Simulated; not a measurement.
# LuSe, a composed functional: a self-consistent calculation at fixed positions

Program: an electronic-structure code (development build), plane waves with its own PAW datasets. The cell is a known structure type with other elements put in, then strained and with its atoms displaced. It was generated, and needn't be a real material.

## Input

Lengths are in Å, energies in eV and positions fractional. Keys for the starting density, mixing and convergence are left out.

```yaml
crystal:
  lattice:
    - [-0.003088, 2.828925, 2.832055]
    - [2.814137, 0.000812, 2.828155]
    - [2.820023, 2.830911, -0.005074]
  atoms:
    - { symbol: Lu, position: [0.004974, 0.988112, 0.003104] }
    - { symbol: Se, position: [0.493426, 0.499586, 0.501064] }
kpoints:
  mp_grid: { grid: [6, 6, 6], shift: [0.0, 0.5, 0.0] }
magnetization:
  spin_polarized: false
scf:
  occupations: { method: fermi_dirac }
  lower_state_search: "off"
hamiltonian:
  pseudopotentials: { kind: paw }
  xc: { exchange: { pbe: 0.13, slater: 0.87 }, correlation: pbe }
basis:
  ecutwfc: 420
```

## Result

- Free energy: -19816.6545 eV per cell, -9908.3272 eV per atom (its zero depends on the PAW datasets)
- Energy extrapolated to zero smearing: -19816.6407 eV per cell
- Valence electrons: 41
- k-points at the start of the run: 108
- Spin: not polarised

Electrons near each atom are the smooth valence density's integral over a sphere (radii in Å: Lu 1.40, Se 1.40). The spheres may overlap, only waves up to 11 Å⁻¹ are summed, and the values aren't ionic charges.

| Atom | Electrons |
|---|---|
| Lu 1 | 22.91 |
| Se 2 | 15.13 |

Long-wave Fourier components of the smooth valence density, as its integral over the cell times exp(-iG·r), in electrons:

| h k l | d, Å | Re | Im |
|---|---|---|---|
| 0 0 1 | 3.269 | 6.53 | -0.28 |
| 1 0 0 | 3.266 | 6.53 | -1.04 |
| 1 1 1 | 3.261 | 6.53 | 0.00 |
| 0 1 0 | 3.260 | 6.46 | 1.32 |
| 1 1 0 | 2.833 | 27.0 | 1.18 |
| 1 0 1 | 2.829 | 26.9 | -0.48 |
| 0 1 1 | 2.819 | 26.9 | 0.87 |
| 0 1 -1 | 2.002 | 20.3 | 1.25 |
| 2 1 1 | 2.002 | 20.3 | 0.52 |
| 1 0 -1 | 2.001 | 20.3 | 0.23 |
| 1 1 2 | 1.998 | 20.3 | 0.29 |
| 1 -1 0 | 1.996 | 20.2 | -1.02 |
| 1 2 1 | 1.995 | 20.2 | 1.54 |
| 1 1 -1 | 1.709 | 3.89 | 0.33 |

This state isn't known to be the ground state.
